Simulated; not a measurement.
# Sb4Ir4, PBE: a self-consistent calculation at fixed positions

Program: an electronic-structure code (development build), plane waves with its own PAW datasets. The cell is disordered. It was generated, and needn't be a real material.

## Input

Lengths are in Å, energies in eV and positions fractional. Keys for the starting density, mixing and convergence are left out.

```yaml
crystal:
  lattice:
    - [5.592581, -0.241433, -0.040429]
    - [0.252986, 5.165103, 1.425307]
    - [-0.196444, 0.425062, 5.043007]
  atoms:
    - { symbol: Sb, position: [0.242008, 0.86352, 0.676532] }
    - { symbol: Sb, position: [0.560494, 0.726511, 0.362739] }
    - { symbol: Sb, position: [0.665476, 0.6303, 0.903467] }
    - { symbol: Sb, position: [0.449533, 0.230386, 0.267024] }
    - { symbol: Ir, position: [0.939928, 0.346738, 0.392702] }
    - { symbol: Ir, position: [0.098565, 0.851945, 0.172393] }
    - { symbol: Ir, position: [0.615829, 0.187367, 0.781304] }
    - { symbol: Ir, position: [0.082449, 0.373538, 0.890764] }
kpoints:
  mp_grid: { grid: [3, 4, 4], shift: [0.5, 0.0, 0.0] }
magnetization:
  spin_polarized: false
scf:
  occupations: { method: fermi_dirac }
  lower_state_search: "off"
hamiltonian:
  pseudopotentials: { kind: paw }
  xc: pbe
basis:
  ecutwfc: 420
```

## Result

- Free energy: -73670.4527 eV per cell, -9208.8066 eV per atom (its zero depends on the PAW datasets)
- Energy extrapolated to zero smearing: -73670.3405 eV per cell
- Valence electrons: 128
- k-points at the start of the run: 26
- Spin: not polarised

Electrons near each atom are the smooth valence density's integral over a sphere (radii in Å: Sb 1.40, Ir 1.40). The spheres may overlap, only waves up to 11 Å⁻¹ are summed, and the values aren't ionic charges.

| Atom | Electrons |
|---|---|
| Sb 1 | 13.51 |
| Sb 2 | 13.52 |
| Sb 3 | 13.59 |
| Sb 4 | 13.57 |
| Ir 5 | 16.02 |
| Ir 6 | 16.02 |
| Ir 7 | 16.08 |
| Ir 8 | 16.07 |

Long-wave Fourier components of the smooth valence density, as the integral over the cell of the density times exp(-iG·r), in electrons:

| h k l | d, Å | Re | Im |
|---|---|---|---|
| 1 0 0 | 5.590 | -2.21 | -1.60 |
| 0 1 0 | 5.036 | -4.69 | -5.19 |
| 0 0 1 | 4.750 | 4.42 | -1.93 |
| 0 1 1 | 4.265 | 0.00 | -0.41 |
| 1 1 0 | 3.783 | -0.46 | -17.1 |
| 1 0 -1 | 3.720 | 8.46 | 3.19 |
| 1 -1 0 | 3.701 | -13.6 | -9.55 |
| 1 0 1 | 3.526 | 1.34 | -2.88 |
| 1 -1 -1 | 3.441 | 14.8 | 6.69 |
| 1 1 1 | 3.343 | -4.21 | 9.96 |
| 0 1 -1 | 2.981 | -7.94 | 1.16 |
| 2 0 0 | 2.795 | 15.9 | -28.5 |
| 1 1 -1 | 2.683 | -3.94 | 7.45 |
| 0 2 1 | 2.631 | 12.4 | 4.77 |

This state isn't known to be the ground state.
